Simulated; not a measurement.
# Ag3Tb3Sn3, PBE: a self-consistent calculation at fixed positions

Program: an electronic-structure code (development build), plane waves with its own PAW datasets. The cell is a known structure type with other elements put in, then strained and with its atoms displaced. It was generated, and needn't be a real material.

## Input

Lengths are in Å, energies in eV and positions fractional. Keys for the starting density, mixing and convergence are left out.

```yaml
crystal:
  lattice:
    - [7.443734, 0.001579, -0.000498]
    - [-3.720499, 6.44957, 0.008896]
    - [-0.000288, 0.005779, 4.316213]
  atoms:
    - { symbol: Ag, position: [0.985208, 0.95519, 0.006425] }
    - { symbol: Tb, position: [0.590709, 0.009808, 0.957431] }
    - { symbol: Tb, position: [0.375144, 0.394047, 0.022985] }
    - { symbol: Tb, position: [0.992548, 0.588623, 0.065707] }
    - { symbol: Sn, position: [0.30596, 0.998247, 0.491036] }
    - { symbol: Sn, position: [0.772084, 0.745911, 0.445794] }
    - { symbol: Sn, position: [0.023759, 0.2689, 0.488912] }
    - { symbol: Ag, position: [0.321165, 0.7028, 0.430067] }
    - { symbol: Ag, position: [0.673565, 0.353194, 0.5084] }
kpoints:
  mp_grid: { grid: [3, 3, 4], shift: [0.0, 0.0, 0.0] }
magnetization:
  spin_polarized: false
scf:
  occupations: { method: fermi_dirac }
  lower_state_search: "off"
hamiltonian:
  pseudopotentials: { kind: paw }
  xc: pbe
basis:
  ecutwfc: 420
```

## Result

- Free energy: -70661.7511 eV per cell, -7851.3057 eV per atom (its zero depends on the PAW datasets)
- Energy extrapolated to zero smearing: -70660.4863 eV per cell
- Valence electrons: 156
- k-points at the start of the run: 19
- Spin: not polarised

Electrons near each atom are the smooth valence density's integral over a sphere (radii in Å: Ag 1.40, Tb 1.40, Sn 1.40). The spheres may overlap, only waves up to 11 Å⁻¹ are summed, and the values aren't ionic charges.

| Atom | Electrons |
|---|---|
| Ag 1 | 18.29 |
| Tb 2 | 16.91 |
| Tb 3 | 16.85 |
| Tb 4 | 17.02 |
| Sn 5 | 12.61 |
| Sn 6 | 12.44 |
| Sn 7 | 12.32 |
| Ag 8 | 18.48 |
| Ag 9 | 18.28 |

Long-wave Fourier components of the smooth valence density, as its integral over the cell times exp(-iG·r), in electrons:

| h k l | d, Å | Re | Im |
|---|---|---|---|
| 0 1 0 | 6.450 | 0.93 | 5.23 |
| 1 0 0 | 6.449 | 2.15 | -1.85 |
| 1 -1 0 | 6.446 | -6.82 | -7.75 |
| 0 0 1 | 4.316 | -3.09 | -15.3 |
| 1 1 0 | 3.724 | 5.46 | 11.2 |
| 1 -2 0 | 3.723 | 6.15 | 9.61 |
| 2 -1 0 | 3.722 | 26.9 | -1.02 |
| 0 1 1 | 3.592 | 20.9 | 10.8 |
| 1 0 1 | 3.589 | 4.52 | -6.18 |
| 1 -1 -1 | 3.589 | 15.7 | 3.10 |
| 1 0 -1 | 3.585 | 17.5 | 6.04 |
| 1 -1 1 | 3.584 | 15.4 | 3.20 |
| 0 1 -1 | 3.583 | -0.85 | -9.03 |
| 0 2 0 | 3.225 | 8.60 | 13.7 |

This state isn't known to be the ground state.
